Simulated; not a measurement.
# O6Au4, r2SCAN: a self-consistent calculation at fixed positions

Program: an electronic-structure code (development build), plane waves with its own PAW datasets. The cell is strained, with displaced atoms. It was generated, and needn't be a real material.

## Input

Lengths are in Å, energies in eV and positions fractional. Keys for the starting density, mixing and convergence are left out.

```yaml
crystal:
  lattice:
    - [-0.06582, -0.066591, 3.781593]
    - [-0.061218, -5.270896, 1.98206]
    - [6.106207, 0.067811, -2.000785]
  atoms:
    - { symbol: O, position: [0.79533, 0.020269, 0.016099] }
    - { symbol: O, position: [0.58479, 0.484471, 0.492096] }
    - { symbol: O, position: [0.874638, 0.54956, 0.150558] }
    - { symbol: O, position: [0.302035, 0.462336, 0.836473] }
    - { symbol: O, position: [0.548741, 0.006011, 0.326665] }
    - { symbol: O, position: [0.187921, 0.991208, 0.674509] }
    - { symbol: Au, position: [0.580791, 0.722618, 0.892326] }
    - { symbol: Au, position: [0.379377, 0.267047, 0.106842] }
    - { symbol: Au, position: [0.406155, 0.232764, 0.581166] }
    - { symbol: Au, position: [0.105216, 0.755902, 0.414546] }
kpoints:
  mp_grid: { grid: [5, 4, 3], shift: [0.0, 0.0, 0.5] }
magnetization:
  spin_polarized: false
scf:
  occupations: { method: fermi_dirac }
  lower_state_search: "off"
hamiltonian:
  pseudopotentials: { kind: paw }
  xc: r2scan
basis:
  ecutwfc: 500
```

## Result

- Free energy: -56049.0770 eV per cell, -5604.9077 eV per atom (its zero depends on the PAW datasets)
- Energy extrapolated to zero smearing: -56049.0763 eV per cell
- Valence electrons: 112
- k-points at the start of the run: 31
- Spin: not polarised

Electrons near each atom are the smooth valence density's integral over a sphere (radii in Å: O 0.95, Au 1.40). The spheres may overlap, only waves up to 11 Å⁻¹ are summed, and the values aren't ionic charges.

| Atom | Electrons |
|---|---|
| O 1 | 5.66 |
| O 2 | 5.74 |
| O 3 | 5.80 |
| O 4 | 5.70 |
| O 5 | 5.75 |
| O 6 | 5.71 |
| Au 7 | 18.41 |
| Au 8 | 18.35 |
| Au 9 | 18.17 |
| Au 10 | 18.41 |

Long-wave Fourier components of the smooth valence density, as the integral over the cell of the density times exp(-iG·r), in electrons:

| h k l | d, Å | Re | Im |
|---|---|---|---|
| 0 0 1 | 6.070 | -1.78 | -0.89 |
| 0 1 0 | 5.235 | -1.72 | -0.82 |
| 0 1 -1 | 3.984 | -3.06 | 0.75 |
| 0 1 1 | 3.945 | -6.19 | -0.56 |
| 1 1 -1 | 3.481 | -26.8 | -12.9 |
| 1 1 0 | 3.412 | -11.8 | 19.8 |
| 1 0 -1 | 3.403 | -9.81 | 23.7 |
| 1 0 0 | 3.350 | -24.2 | -14.4 |
| 0 0 2 | 3.035 | 17.0 | -0.33 |
| 1 1 -2 | 2.738 | -4.36 | -3.97 |
| 1 0 -2 | 2.693 | 2.97 | -2.78 |
| 1 1 1 | 2.639 | 0.67 | -4.72 |
| 0 1 -2 | 2.637 | 33.8 | 0.74 |
| 0 2 0 | 2.618 | -17.1 | -3.30 |

This state isn't known to be the ground state.
